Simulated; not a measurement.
# LuAu2O4, PBE: a self-consistent calculation at fixed positions

Program: an electronic-structure code (development build), plane waves with its own PAW datasets. The cell is a known structure type with other elements put in, then strained and with its atoms displaced. It was generated, and needn't be a real material.

## Input

Lengths are in Å, energies in eV and positions fractional. Keys for the starting density, mixing and convergence are left out.

```yaml
crystal:
  lattice:
    - [3.76076, -0.014945, 0.051373]
    - [-1.893322, 3.153124, -0.064353]
    - [0.134449, -2.206449, 8.874228]
  atoms:
    - { symbol: Lu, position: [0.004019, 0.018379, 0.998734] }
    - { symbol: Au, position: [0.208632, 0.428349, 0.636527] }
    - { symbol: Au, position: [0.732925, 0.536512, 0.361749] }
    - { symbol: O, position: [0.112339, 0.249206, 0.388] }
    - { symbol: O, position: [0.910491, 0.792216, 0.616646] }
    - { symbol: O, position: [0.278619, 0.59347, 0.891082] }
    - { symbol: O, position: [0.699088, 0.390792, 0.112724] }
kpoints:
  mp_grid: { grid: [6, 6, 2], shift: [0.0, 0.5, 0.0] }
magnetization:
  spin_polarized: false
scf:
  occupations: { method: fermi_dirac }
  lower_state_search: "off"
hamiltonian:
  pseudopotentials: { kind: paw }
  xc: pbe
basis:
  ecutwfc: 420
```

## Result

- Free energy: -43297.0720 eV per cell, -6185.2960 eV per atom (its zero depends on the PAW datasets)
- Energy extrapolated to zero smearing: -43297.0024 eV per cell
- Valence electrons: 87
- k-points at the start of the run: 36
- Spin: not polarised

Electrons near each atom are the smooth valence density's integral over a sphere (radii in Å: Lu 1.40, Au 1.40, O 0.95). The spheres may overlap, only waves up to 11 Å⁻¹ are summed, and the values aren't ionic charges.

| Atom | Electrons |
|---|---|
| Lu 1 | 22.82 |
| Au 2 | 17.91 |
| Au 3 | 17.86 |
| O 4 | 5.57 |
| O 5 | 5.59 |
| O 6 | 5.62 |
| O 7 | 5.61 |

Long-wave Fourier components of the smooth valence density, as its integral over the cell times exp(-iG·r), in electrons:

| h k l | d, Å | Re | Im |
|---|---|---|---|
| 0 0 1 | 8.844 | 0.64 | 0.07 |
| 0 0 2 | 4.422 | 19.1 | 0.20 |
| 1 -1 0 | 3.200 | 26.8 | 2.34 |
| 1 0 0 | 3.197 | 24.6 | -0.71 |
| 1 -1 1 | 3.172 | -13.0 | -0.06 |
| 0 1 -1 | 3.132 | 28.8 | -1.93 |
| 1 0 -1 | 3.118 | -11.0 | -4.59 |
| 0 1 0 | 3.043 | -11.0 | -4.95 |
| 0 0 3 | 2.948 | 37.1 | 0.66 |
| 1 0 1 | 2.907 | 27.9 | 3.65 |
| 0 1 -2 | 2.869 | 22.9 | -0.06 |
| 1 -1 -1 | 2.869 | 23.4 | 1.69 |
| 1 -1 2 | 2.810 | 22.7 | 3.30 |
| 1 0 -2 | 2.737 | 24.4 | 2.26 |

This state isn't known to be the ground state.
